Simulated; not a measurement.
# Rb2PbCl6, a composed functional: a self-consistent calculation at fixed positions

Program: an electronic-structure code (development build), plane waves with its own PAW datasets. The cell is a slab in vacuum. It was generated, and needn't be a real material.

## Input

Lengths are in Å, energies in eV and positions fractional. Keys for the starting density, mixing and convergence are left out.

```yaml
crystal:
  lattice:
    - [7.303388, 0.0, 0.0]
    - [-0.04121, -7.240328, 0.0]
    - [0.0, 0.0, 16.797292]
  atoms:
    - { symbol: Rb, position: [0.640078, 0.869814, 0.226001] }
    - { symbol: Rb, position: [0.09638, 0.366521, 0.241053] }
    - { symbol: Pb, position: [0.091189, 0.882962, 0.086922] }
    - { symbol: Cl, position: [0.344575, 0.096754, 0.089301] }
    - { symbol: Cl, position: [0.370463, 0.670442, 0.066169] }
    - { symbol: Cl, position: [0.925434, 0.663266, 0.074911] }
    - { symbol: Cl, position: [0.851146, 0.112581, 0.0571] }
    - { symbol: Cl, position: [0.105344, 0.886069, 0.218424] }
    - { symbol: Cl, position: [0.600439, 0.39504, 0.239893] }
kpoints:
  mp_grid: { grid: [3, 3, 1], shift: [0.0, 0.0, 0.0] }
magnetization:
  spin_polarized: false
scf:
  occupations: { method: methfessel_paxton, width: 0.0664 }
  lower_state_search: "off"
hamiltonian:
  pseudopotentials: { kind: paw }
  xc: { exchange: { b88: 0.37, pbe: 0.63 }, correlation: pbe }
basis:
  ecutwfc: 420
```

## Result

- Free energy: -24959.0040 eV per cell, -2773.2227 eV per atom (its zero depends on the PAW datasets)
- Energy extrapolated to zero smearing: -24959.0040 eV per cell
- Valence electrons: 74
- k-points at the start of the run: 5
- Spin: not polarised

Electrons near each atom are the smooth valence density's integral over a sphere (radii in Å: Rb 1.40, Pb 1.40, Cl 1.28). The spheres may overlap, only waves up to 11 Å⁻¹ are summed, and the values aren't ionic charges.

| Atom | Electrons |
|---|---|
| Rb 1 | 7.43 |
| Rb 2 | 7.42 |
| Pb 3 | 12.67 |
| Cl 4 | 6.20 |
| Cl 5 | 6.19 |
| Cl 6 | 6.57 |
| Cl 7 | 6.19 |
| Cl 8 | 6.40 |
| Cl 9 | 6.16 |

Long-wave Fourier components of the smooth valence density, as its integral over the cell times exp(-iG·r), in electrons:

| h k l | d, Å | Re | Im |
|---|---|---|---|
| 0 0 1 | 16.797 | 40.1 | -49.8 |
| 0 0 2 | 8.399 | -6.11 | -37.9 |
| 1 0 0 | 7.303 | 12.5 | -6.97 |
| 0 1 0 | 7.240 | 12.2 | 11.3 |
| 1 0 1 | 6.698 | 6.78 | -13.1 |
| 1 0 -1 | 6.698 | 13.5 | -0.50 |
| 0 1 1 | 6.649 | 17.0 | 4.91 |
| 0 1 -1 | 6.649 | 6.39 | 16.5 |
| 0 0 3 | 5.599 | -4.48 | -9.62 |
| 1 0 2 | 5.511 | -2.62 | -13.4 |
| 1 0 -2 | 5.511 | 12.4 | 5.23 |
| 0 1 2 | 5.484 | 17.1 | -6.12 |
| 0 1 -2 | 5.484 | -4.58 | 17.9 |
| 1 -1 0 | 5.157 | 3.04 | -8.57 |

This state isn't known to be the ground state.
